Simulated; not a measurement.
# Ga2Ca, r2SCAN: a self-consistent calculation at fixed positions

Program: an electronic-structure code (development build), plane waves with its own PAW datasets. The cell is a known structure type with other elements put in, at an estimated volume. It was generated, and needn't be a real material.

## Input

Lengths are in Å, energies in eV and positions fractional. Keys for the starting density, mixing and convergence are left out.

```yaml
crystal:
  lattice:
    - [4.169881, 0.0, 0.0]
    - [-2.084941, 3.611223, 0.0]
    - [0.0, 0.0, 4.262545]
  atoms:
    - { symbol: Ga, position: [0.3333, 0.6667, 0.5] }
    - { symbol: Ga, position: [0.6666, 0.3333, 0.5] }
    - { symbol: Ca, position: [0.0, 0.0, 0.0] }
kpoints:
  mp_grid: { grid: [5, 5, 4], shift: [0.0, 0.0, 0.5] }
magnetization:
  spin_polarized: false
scf:
  occupations: { method: fermi_dirac }
  lower_state_search: "off"
hamiltonian:
  pseudopotentials: { kind: paw }
  xc: r2scan
basis:
  ecutwfc: 500
```

## Result

- Free energy: -9403.8994 eV per cell, -3134.6331 eV per atom (its zero depends on the PAW datasets)
- Energy extrapolated to zero smearing: -9403.8786 eV per cell
- Valence electrons: 36
- k-points at the start of the run: 18
- Spin: not polarised

Electrons near each atom are the smooth valence density's integral over a sphere (radii in Å: Ga 1.40, Ca 1.40). The spheres may overlap, only waves up to 11 Å⁻¹ are summed, and the values aren't ionic charges.

| Atom | Electrons |
|---|---|
| Ga 1 | 12.39 |
| Ga 2 | 12.39 |
| Ca 3 | 8.40 |

Long-wave Fourier components of the smooth valence density, as its integral over the cell times exp(-iG·r), in electrons:

| h k l | d, Å | Re | Im |
|---|---|---|---|
| 0 0 1 | 4.263 | -14.3 | 0.00 |
| 0 1 0 | 3.611 | -3.62 | 0.00 |
| 1 0 0 | 3.611 | -3.63 | 0.00 |
| 1 -1 0 | 3.611 | -3.63 | 0.00 |
| 0 1 1 | 2.755 | 13.9 | 0.00 |
| 0 1 -1 | 2.755 | 13.9 | 0.00 |
| 1 0 1 | 2.755 | 13.9 | 0.00 |
| 1 0 -1 | 2.755 | 13.9 | 0.00 |
| 1 -1 1 | 2.755 | 13.9 | 0.00 |
| 1 -1 -1 | 2.755 | 13.9 | 0.00 |
| 0 0 2 | 2.131 | 18.4 | 0.00 |
| 1 1 0 | 2.085 | 18.0 | 0.00 |
| 1 -2 0 | 2.085 | 18.0 | 0.00 |
| 2 -1 0 | 2.085 | 18.0 | 0.01 |

This state isn't known to be the ground state.
